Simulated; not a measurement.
# Li4Al4O8, a composed functional: a self-consistent calculation at fixed positions

Program: an electronic-structure code (development build), plane waves with its own PAW datasets. The cell matches entry 4002658 of the Crystallography Open Database, at 1.024 times its volume per atom.

## Input

Lengths are in Å, energies in eV and positions fractional. Keys for the starting density, mixing and convergence are left out.

```yaml
crystal:
  lattice:
    - [5.237719, 0.0, 0.0]
    - [0.0, 5.237719, 0.0]
    - [0.0, 0.0, 6.39674]
  atoms:
    - { symbol: Li, position: [0.8161, 0.8161, 0.0] }
    - { symbol: Li, position: [0.6839, 0.3161, 0.25] }
    - { symbol: Li, position: [0.1839, 0.1839, 0.5] }
    - { symbol: Li, position: [0.3161, 0.6839, 0.75] }
    - { symbol: Al, position: [0.1748, 0.1748, 0.0] }
    - { symbol: Al, position: [0.3252, 0.6748, 0.25] }
    - { symbol: Al, position: [0.8252, 0.8252, 0.5] }
    - { symbol: Al, position: [0.6748, 0.3252, 0.75] }
    - { symbol: O, position: [0.3403, 0.287, 0.7762] }
    - { symbol: O, position: [0.213, 0.8403, 0.0262] }
    - { symbol: O, position: [0.6597, 0.713, 0.2762] }
    - { symbol: O, position: [0.787, 0.1597, 0.5262] }
    - { symbol: O, position: [0.8403, 0.213, 0.9738] }
    - { symbol: O, position: [0.713, 0.6597, 0.7238] }
    - { symbol: O, position: [0.1597, 0.787, 0.4738] }
    - { symbol: O, position: [0.287, 0.3403, 0.2238] }
kpoints:
  mp_grid: { grid: [4, 4, 3], shift: [0.0, 0.0, 0.5] }
magnetization:
  spin_polarized: false
scf:
  occupations: { method: fermi_dirac }
  lower_state_search: "off"
hamiltonian:
  pseudopotentials: { kind: paw }
  xc: { exchange: { rpbe: 0.63, slater: 0.37 }, correlation: pbe }
basis:
  ecutwfc: 420
```

## Result

- Free energy: -7425.3695 eV per cell, -464.0856 eV per atom (its zero depends on the PAW datasets)
- Energy extrapolated to zero smearing: -7425.3695 eV per cell
- Valence electrons: 72
- k-points at the start of the run: 12
- Spin: not polarised

Electrons near each atom are the smooth valence density's integral over a sphere (radii in Å: Li 1.40, Al 1.40, O 0.95). The spheres may overlap, only waves up to 11 Å⁻¹ are summed, and the values aren't ionic charges.

| Atom | Electrons |
|---|---|
| Li 1 | 3.26 |
| Li 2 | 3.26 |
| Li 3 | 3.26 |
| Li 4 | 3.26 |
| Al 5 | 4.33 |
| Al 6 | 4.33 |
| Al 7 | 4.33 |
| Al 8 | 4.33 |
| O 9 | 5.82 |
| O 10 | 5.82 |
| O 11 | 5.82 |
| O 12 | 5.82 |
| O 13 | 5.82 |
| O 14 | 5.82 |
| O 15 | 5.82 |
| O 16 | 5.82 |

Long-wave Fourier components of the smooth valence density, as its integral over the cell times exp(-iG·r), in electrons:

| h k l | d, Å | Re | Im |
|---|---|---|---|
| 0 1 1 | 4.053 | 2.43 | -2.43 |
| 0 1 -1 | 4.053 | -2.43 | -2.43 |
| 1 0 1 | 4.053 | -2.43 | -2.43 |
| 1 0 -1 | 4.053 | 2.43 | -2.43 |
| 1 1 0 | 3.704 | 7.13 | 0.00 |
| 1 -1 0 | 3.704 | 7.13 | 0.00 |
| 1 1 1 | 3.205 | 0.00 | -1.99 |
| 1 1 -1 | 3.205 | 0.00 | -1.99 |
| 1 -1 1 | 3.205 | 1.99 | 0.00 |
| 1 -1 -1 | 3.205 | -1.99 | 0.00 |
| 0 1 2 | 2.730 | 16.0 | 0.00 |
| 0 1 -2 | 2.730 | 16.0 | 0.00 |
| 1 0 2 | 2.730 | 16.0 | 0.00 |
| 1 0 -2 | 2.730 | 16.0 | 0.00 |

This state isn't known to be the ground state.
